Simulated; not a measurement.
# LuS2Rb, a composed functional: a self-consistent calculation at fixed positions

Program: an electronic-structure code (development build), plane waves with its own PAW datasets. The cell is disordered. It was generated, and needn't be a real material.

## Input

Lengths are in Å, energies in eV and positions fractional. Keys for the starting density, mixing and convergence are left out.

```yaml
crystal:
  lattice:
    - [5.131609, -0.583316, -0.221309]
    - [-0.955968, 5.33452, 0.979756]
    - [-0.993496, -0.116413, 4.437584]
  atoms:
    - { symbol: Lu, position: [0.002622, 0.289241, 0.62846] }
    - { symbol: S, position: [0.461688, 0.207345, 0.099789] }
    - { symbol: S, position: [0.388274, 0.016211, 0.592089] }
    - { symbol: Rb, position: [0.736316, 0.774681, 0.158619] }
kpoints:
  mp_grid: { grid: [4, 4, 4], shift: [0.5, 0.0, 0.5] }
magnetization:
  spin_polarized: false
scf:
  occupations: { method: fermi_dirac }
  lower_state_search: "off"
hamiltonian:
  pseudopotentials: { kind: paw }
  xc: { exchange: { slater: 0.38, pbe: 0.62 }, correlation: pbe }
basis:
  ecutwfc: 420
```

## Result

- Free energy: -19592.0224 eV per cell, -4898.0056 eV per atom (its zero depends on the PAW datasets)
- Energy extrapolated to zero smearing: -19591.9853 eV per cell
- Valence electrons: 46
- k-points at the start of the run: 32
- Spin: not polarised

Electrons near each atom are the smooth valence density's integral over a sphere (radii in Å: Lu 1.40, S 1.32, Rb 1.40). The spheres may overlap, only waves up to 11 Å⁻¹ are summed, and the values aren't ionic charges.

| Atom | Electrons |
|---|---|
| Lu 1 | 22.65 |
| S 2 | 5.23 |
| S 3 | 5.20 |
| Rb 4 | 7.51 |

Long-wave Fourier components of the smooth valence density, as its integral over the cell times exp(-iG·r), in electrons:

| h k l | d, Å | Re | Im |
|---|---|---|---|
| 0 1 0 | 5.233 | 1.60 | -19.1 |
| 1 0 0 | 4.833 | 12.8 | 2.07 |
| 0 0 1 | 4.365 | -10.8 | 9.44 |
| 1 -1 0 | 4.109 | -1.81 | 14.0 |
| 1 0 -1 | 3.652 | -19.1 | -10.3 |
| 0 1 1 | 3.573 | 17.0 | 10.3 |
| 1 -1 -1 | 3.520 | 20.1 | -4.22 |
| 1 1 0 | 3.171 | -12.7 | -15.8 |
| 0 1 -1 | 3.167 | -13.0 | 14.7 |
| 1 0 1 | 2.941 | -8.13 | 16.1 |
| 1 1 -1 | 2.651 | -11.4 | 13.5 |
| 1 -1 1 | 2.647 | -5.42 | -16.8 |
| 0 2 0 | 2.616 | -16.9 | 7.08 |
| 1 -2 0 | 2.594 | -12.0 | -12.2 |

This state isn't known to be the ground state.
